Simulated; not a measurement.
# LuBi2O4Cl, revPBE: a self-consistent calculation at fixed positions

Program: an electronic-structure code (development build), plane waves with its own PAW datasets. The cell is a known structure type with other elements put in, at an estimated volume. It was generated, and needn't be a real material.

## Input

Lengths are in Å, energies in eV and positions fractional. Keys for the starting density, mixing and convergence are left out.

```yaml
crystal:
  lattice:
    - [3.855822, 0.0, 0.0]
    - [0.0, 3.855822, 0.0]
    - [0.0, 0.0, 9.155669]
  atoms:
    - { symbol: Lu, position: [0.0, 0.0, 0.0] }
    - { symbol: Bi, position: [0.5, 0.5, 0.7293] }
    - { symbol: Bi, position: [0.5, 0.5, 0.2707] }
    - { symbol: O, position: [0.5, 0.0, 0.854] }
    - { symbol: O, position: [0.0, 0.5, 0.854] }
    - { symbol: O, position: [0.5, 0.0, 0.146] }
    - { symbol: O, position: [0.0, 0.5, 0.146] }
    - { symbol: Cl, position: [0.0, 0.0, 0.5] }
kpoints:
  mp_grid: { grid: [5, 5, 2], shift: [0.0, 0.0, 0.5] }
magnetization:
  spin_polarized: false
scf:
  occupations: { method: fermi_dirac }
  lower_state_search: "off"
hamiltonian:
  pseudopotentials: { kind: paw }
  xc: revpbe
total_charge: -1
basis:
  ecutwfc: 420
```

## Result

- Free energy: -42906.9087 eV per cell, -5363.3636 eV per atom (its zero depends on the PAW datasets)
- Energy extrapolated to zero smearing: -42906.8645 eV per cell
- Valence electrons: 87
- k-points at the start of the run: 6
- Spin: not polarised

Electrons near each atom are the smooth valence density's integral over a sphere (radii in Å: Lu 1.40, Bi 1.40, O 0.95, Cl 1.28). The spheres may overlap, only waves up to 11 Å⁻¹ are summed, and the values aren't ionic charges.

| Atom | Electrons |
|---|---|
| Lu 1 | 23.00 |
| Bi 2 | 12.87 |
| Bi 3 | 12.87 |
| O 4 | 5.73 |
| O 5 | 5.73 |
| O 6 | 5.73 |
| O 7 | 5.73 |
| Cl 8 | 6.24 |

Long-wave Fourier components of the smooth valence density, as its integral over the cell times exp(-iG·r), in electrons:

| h k l | d, Å | Re | Im |
|---|---|---|---|
| 0 0 1 | 9.156 | 27.8 | 0.00 |
| 0 0 2 | 4.578 | -0.61 | 0.00 |
| 0 1 0 | 3.856 | 4.54 | 0.00 |
| 1 0 0 | 3.856 | 4.54 | 0.00 |
| 0 1 1 | 3.554 | 16.9 | 0.00 |
| 0 1 -1 | 3.554 | 16.9 | 0.00 |
| 1 0 1 | 3.554 | 16.9 | 0.00 |
| 1 0 -1 | 3.554 | 16.9 | 0.00 |
| 0 0 3 | 3.052 | 2.85 | 0.00 |
| 0 1 2 | 2.949 | 35.4 | 0.00 |
| 0 1 -2 | 2.949 | 35.4 | 0.00 |
| 1 0 2 | 2.949 | 35.4 | 0.00 |
| 1 0 -2 | 2.949 | 35.4 | 0.00 |
| 1 1 0 | 2.727 | 16.5 | 0.00 |

This state isn't known to be the ground state.
